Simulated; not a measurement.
# BaB2O5Cu, PBE: a self-consistent calculation at fixed positions

Program: an electronic-structure code (development build), plane waves with its own PAW datasets. The cell is strained, with displaced atoms. It was generated, and needn't be a real material.

## Input

Lengths are in Å, energies in eV and positions fractional. Keys for the starting density, mixing and convergence are left out.

```yaml
crystal:
  lattice:
    - [3.311307, 4.479516, -0.024434]
    - [3.255244, -4.439847, 0.015945]
    - [0.435239, 0.019993, -3.905048]
  atoms:
    - { symbol: Ba, position: [0.994966, 0.01384, 0.997279] }
    - { symbol: B, position: [0.502504, 0.856895, 0.575659] }
    - { symbol: B, position: [0.113099, 0.511841, 0.419642] }
    - { symbol: O, position: [0.201947, 0.76112, 0.507815] }
    - { symbol: O, position: [0.540511, 0.089324, 0.760031] }
    - { symbol: O, position: [0.935306, 0.439755, 0.258813] }
    - { symbol: O, position: [0.666786, 0.775775, 0.52] }
    - { symbol: O, position: [0.227311, 0.339753, 0.478779] }
    - { symbol: Cu, position: [0.623245, 0.409634, 0.48013] }
kpoints:
  mp_grid: { grid: [4, 4, 5], shift: [0.0, 0.5, 0.0] }
magnetization:
  spin_polarized: false
scf:
  occupations: { method: fermi_dirac, width: 0.049 }
  lower_state_search: "off"
hamiltonian:
  pseudopotentials: { kind: paw }
  xc: pbe
basis:
  ecutwfc: 420
```

## Result

- Free energy: -15727.6033 eV per cell, -1747.5115 eV per atom (its zero depends on the PAW datasets)
- Energy extrapolated to zero smearing: -15727.5749 eV per cell
- Valence electrons: 65
- k-points at the start of the run: 40
- Spin: not polarised

Electrons near each atom are the smooth valence density's integral over a sphere (radii in Å: Ba 1.40, B 1.15, O 0.95, Cu 1.40). The spheres may overlap, only waves up to 11 Å⁻¹ are summed, and the values aren't ionic charges.

| Atom | Electrons |
|---|---|
| Ba 1 | 7.39 |
| B 2 | 5.45 |
| B 3 | 6.60 |
| O 4 | 5.89 |
| O 5 | 5.75 |
| O 6 | 6.08 |
| O 7 | 6.11 |
| O 8 | 5.91 |
| Cu 9 | 19.00 |

Long-wave Fourier components of the smooth valence density, as the integral over the cell of the density times exp(-iG·r), in electrons:

| h k l | d, Å | Re | Im |
|---|---|---|---|
| 1 0 0 | 5.295 | -6.58 | 8.38 |
| 0 1 0 | 5.238 | -10.6 | -6.77 |
| 1 -1 0 | 4.459 | -0.35 | -9.67 |
| 0 0 1 | 3.904 | -28.9 | -1.74 |
| 1 0 1 | 3.297 | 15.4 | -13.5 |
| 0 1 1 | 3.266 | 16.9 | 12.8 |
| 1 1 0 | 3.262 | 6.01 | -1.87 |
| 0 1 -1 | 3.011 | 19.8 | -9.78 |
| 1 0 -1 | 3.007 | 13.1 | 4.15 |
| 1 -1 1 | 2.951 | -1.73 | 8.43 |
| 1 -1 -1 | 2.925 | -0.76 | 8.81 |
| 2 -1 0 | 2.717 | 7.17 | 12.8 |
| 1 -2 0 | 2.694 | 6.98 | 11.5 |
| 1 1 1 | 2.654 | -11.1 | 0.67 |

This state isn't known to be the ground state.
